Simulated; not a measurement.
# Ru2B4, r2SCAN: a self-consistent calculation at fixed positions

Program: an electronic-structure code (development build), plane waves with its own PAW datasets. The cell is a known structure type with other elements put in, at an estimated volume. It was generated, and needn't be a real material.

## Input

Lengths are in Å, energies in eV and positions fractional. Keys for the starting density, mixing and convergence are left out.

```yaml
crystal:
  lattice:
    - [4.714012, 0.0, 0.0]
    - [0.0, 2.890402, 0.0]
    - [0.0, 0.0, 4.122245]
  atoms:
    - { symbol: Ru, position: [0.25, 0.25, 0.1535] }
    - { symbol: Ru, position: [0.75, 0.75, 0.8465] }
    - { symbol: B, position: [0.058, 0.25, 0.632] }
    - { symbol: B, position: [0.442, 0.25, 0.632] }
    - { symbol: B, position: [0.558, 0.75, 0.368] }
    - { symbol: B, position: [0.942, 0.75, 0.368] }
kpoints:
  mp_grid: { grid: [4, 6, 5], shift: [0.5, 0.0, 0.5] }
magnetization:
  spin_polarized: false
scf:
  occupations: { method: fermi_dirac }
  lower_state_search: "off"
hamiltonian:
  pseudopotentials: { kind: paw }
  xc: r2scan
basis:
  ecutwfc: 500
```

## Result

- Free energy: -12409.3962 eV per cell, -2068.2327 eV per atom (its zero depends on the PAW datasets)
- Energy extrapolated to zero smearing: -12409.3711 eV per cell
- Valence electrons: 44
- k-points at the start of the run: 24
- Spin: not polarised

Electrons near each atom are the smooth valence density's integral over a sphere (radii in Å: Ru 1.40, B 1.15). The spheres may overlap, only waves up to 11 Å⁻¹ are summed, and the values aren't ionic charges.

| Atom | Electrons |
|---|---|
| Ru 1 | 15.62 |
| Ru 2 | 15.62 |
| B 3 | 3.23 |
| B 4 | 3.23 |
| B 5 | 3.23 |
| B 6 | 3.23 |

Long-wave Fourier components of the smooth valence density, as its integral over the cell times exp(-iG·r), in electrons:

| h k l | d, Å | Re | Im |
|---|---|---|---|
| 0 0 1 | 4.122 | 8.39 | 0.00 |
| 1 0 1 | 3.103 | -14.8 | 0.00 |
| 1 0 -1 | 3.103 | 14.8 | 0.00 |
| 1 1 0 | 2.464 | -16.9 | 0.00 |
| 1 -1 0 | 2.464 | 16.9 | 0.00 |
| 0 1 1 | 2.367 | -9.71 | 0.00 |
| 0 1 -1 | 2.367 | 9.71 | 0.00 |
| 2 0 0 | 2.357 | -12.2 | 0.00 |
| 1 1 1 | 2.115 | -6.47 | 0.00 |
| 1 1 -1 | 2.115 | -6.47 | 0.00 |
| 1 -1 1 | 2.115 | 6.47 | 0.00 |
| 1 -1 -1 | 2.115 | 6.47 | 0.00 |
| 0 0 2 | 2.061 | -4.67 | 0.00 |
| 2 0 1 | 2.046 | -7.81 | 0.00 |

This state isn't known to be the ground state.
